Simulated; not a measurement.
# Y2Ir4, PBEsol with spin-orbit coupling: a self-consistent calculation at fixed positions

Program: an electronic-structure code (development build), plane waves with its own PAW datasets. The cell matches entry 1523499 of the Crystallography Open Database, at 0.975 times its volume per atom.

## Input

Lengths are in Å, energies in eV and positions fractional. Keys for the starting density, mixing and convergence are left out.

```yaml
crystal:
  lattice:
    - [0.0, 3.730042, 3.730042]
    - [3.730042, 0.0, 3.730042]
    - [3.730042, 3.730042, 0.0]
  atoms:
    - { symbol: "Y", position: [0.0, 0.0, 0.0] }
    - { symbol: "Y", position: [0.25, 0.25, 0.25] }
    - { symbol: Ir, position: [0.625, 0.625, 0.625] }
    - { symbol: Ir, position: [0.125, 0.625, 0.625] }
    - { symbol: Ir, position: [0.625, 0.625, 0.125] }
    - { symbol: Ir, position: [0.625, 0.125, 0.625] }
kpoints:
  mp_grid: { grid: [4, 4, 4], shift: [0.0, 0.0, 0.0] }
magnetization:
  noncollinear: true
  spin_orbit: true
scf:
  occupations: { method: fermi_dirac }
hamiltonian:
  pseudopotentials: { kind: paw_fr }
  xc: pbesol
basis:
  ecutwfc: 420
```

## Result

- Free energy: -54917.5127 eV per cell, -9152.9188 eV per atom (its zero depends on the PAW datasets)
- Energy extrapolated to zero smearing: -54917.4441 eV per cell
- Valence electrons: 90
- k-points at the start of the run: 8
- Spin: spinor wavefunctions, with every site's spin moment under 0.01 μB

Electrons near each atom are the smooth valence density's integral over a sphere (radii in Å: Y 1.40, Ir 1.40). The spheres may overlap, only waves up to 11 Å⁻¹ are summed, and the values aren't ionic charges.

| Atom | Electrons |
|---|---|
| Y 1 | 9.04 |
| Y 2 | 9.04 |
| Ir 3 | 16.23 |
| Ir 4 | 16.23 |
| Ir 5 | 16.23 |
| Ir 6 | 16.23 |

Long-wave Fourier components of the smooth valence density, as its integral over the cell times exp(-iG·r), in electrons:

| h k l | d, Å | Re | Im |
|---|---|---|---|
| 0 0 1 | 4.307 | -11.0 | 11.0 |
| 0 1 0 | 4.307 | -11.0 | 11.0 |
| 1 0 0 | 4.307 | -11.0 | 11.0 |
| 1 1 1 | 4.307 | -11.0 | -11.0 |
| 1 1 2 | 2.638 | 8.77 | 0.00 |
| 1 -1 0 | 2.638 | 8.77 | 0.00 |
| 0 1 -1 | 2.638 | 8.77 | 0.00 |
| 1 0 -1 | 2.638 | 8.77 | 0.00 |
| 1 2 1 | 2.638 | 8.77 | 0.00 |
| 2 1 1 | 2.638 | 8.77 | 0.00 |
| 1 -1 1 | 2.249 | 13.3 | -13.3 |
| 1 -1 -1 | 2.249 | 13.3 | 13.3 |
| 0 1 2 | 2.249 | 13.3 | 13.3 |
| 0 2 1 | 2.249 | 13.3 | 13.3 |

This state isn't known to be the ground state.
